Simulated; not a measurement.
# Cs2PdCl4, r2SCAN: a self-consistent calculation at fixed positions

Program: an electronic-structure code (development build), plane waves with its own PAW datasets. The cell is strained, with displaced atoms. It was generated, and needn't be a real material.

## Input

Lengths are in Å, energies in eV and positions fractional. Keys for the starting density, mixing and convergence are left out.

```yaml
crystal:
  lattice:
    - [7.462, -0.010781, 0.09247]
    - [-0.010781, 7.831361, -0.012936]
    - [0.058346, -0.008162, 4.790828]
  atoms:
    - { symbol: Cs, position: [0.00248, 0.545553, 0.531712] }
    - { symbol: Cs, position: [0.509349, 0.995189, 0.514847] }
    - { symbol: Pd, position: [0.015768, 0.965518, 0.033829] }
    - { symbol: Cl, position: [0.229894, 0.192742, 0.995785] }
    - { symbol: Cl, position: [0.776576, 0.212308, 0.986074] }
    - { symbol: Cl, position: [0.758022, 0.793402, 0.007689] }
    - { symbol: Cl, position: [0.247229, 0.741464, 0.029122] }
kpoints:
  mp_grid: { grid: [3, 3, 4], shift: [0.5, 0.0, 0.5] }
magnetization:
  spin_polarized: false
scf:
  occupations: { method: fermi_dirac }
  lower_state_search: "off"
hamiltonian:
  pseudopotentials: { kind: paw }
  xc: r2scan
basis:
  ecutwfc: 500
```

## Result

- Free energy: -22702.4331 eV per cell, -3243.2047 eV per atom (its zero depends on the PAW datasets)
- Energy extrapolated to zero smearing: -22702.4323 eV per cell
- Valence electrons: 64
- k-points at the start of the run: 18
- Spin: not polarised

Electrons near each atom are the smooth valence density's integral over a sphere (radii in Å: Cs 1.40, Pd 1.40, Cl 1.28). The spheres may overlap, only waves up to 11 Å⁻¹ are summed, and the values aren't ionic charges.

| Atom | Electrons |
|---|---|
| Cs 1 | 6.68 |
| Cs 2 | 6.69 |
| Pd 3 | 17.07 |
| Cl 4 | 6.20 |
| Cl 5 | 6.14 |
| Cl 6 | 6.24 |
| Cl 7 | 6.19 |

Long-wave Fourier components of the smooth valence density, as its integral over the cell times exp(-iG·r), in electrons:

| h k l | d, Å | Re | Im |
|---|---|---|---|
| 0 1 0 | 7.831 | 21.8 | 6.17 |
| 1 0 0 | 7.460 | 18.8 | -1.35 |
| 1 -1 0 | 5.409 | 2.77 | -3.49 |
| 1 1 0 | 5.394 | 4.28 | 3.74 |
| 0 0 1 | 4.790 | 25.2 | -2.16 |
| 0 1 -1 | 4.092 | 14.9 | 4.83 |
| 0 1 1 | 4.080 | 18.9 | -1.52 |
| 1 0 1 | 4.076 | 14.1 | -3.84 |
| 1 0 -1 | 3.986 | 16.4 | 0.82 |
| 0 2 0 | 3.916 | 4.21 | 0.19 |
| 2 0 0 | 3.730 | 3.87 | -2.62 |
| 1 -1 1 | 3.622 | 19.6 | -4.92 |
| 1 1 1 | 3.609 | 21.4 | -4.03 |
| 1 1 -1 | 3.554 | 20.6 | 4.33 |

This state isn't known to be the ground state.
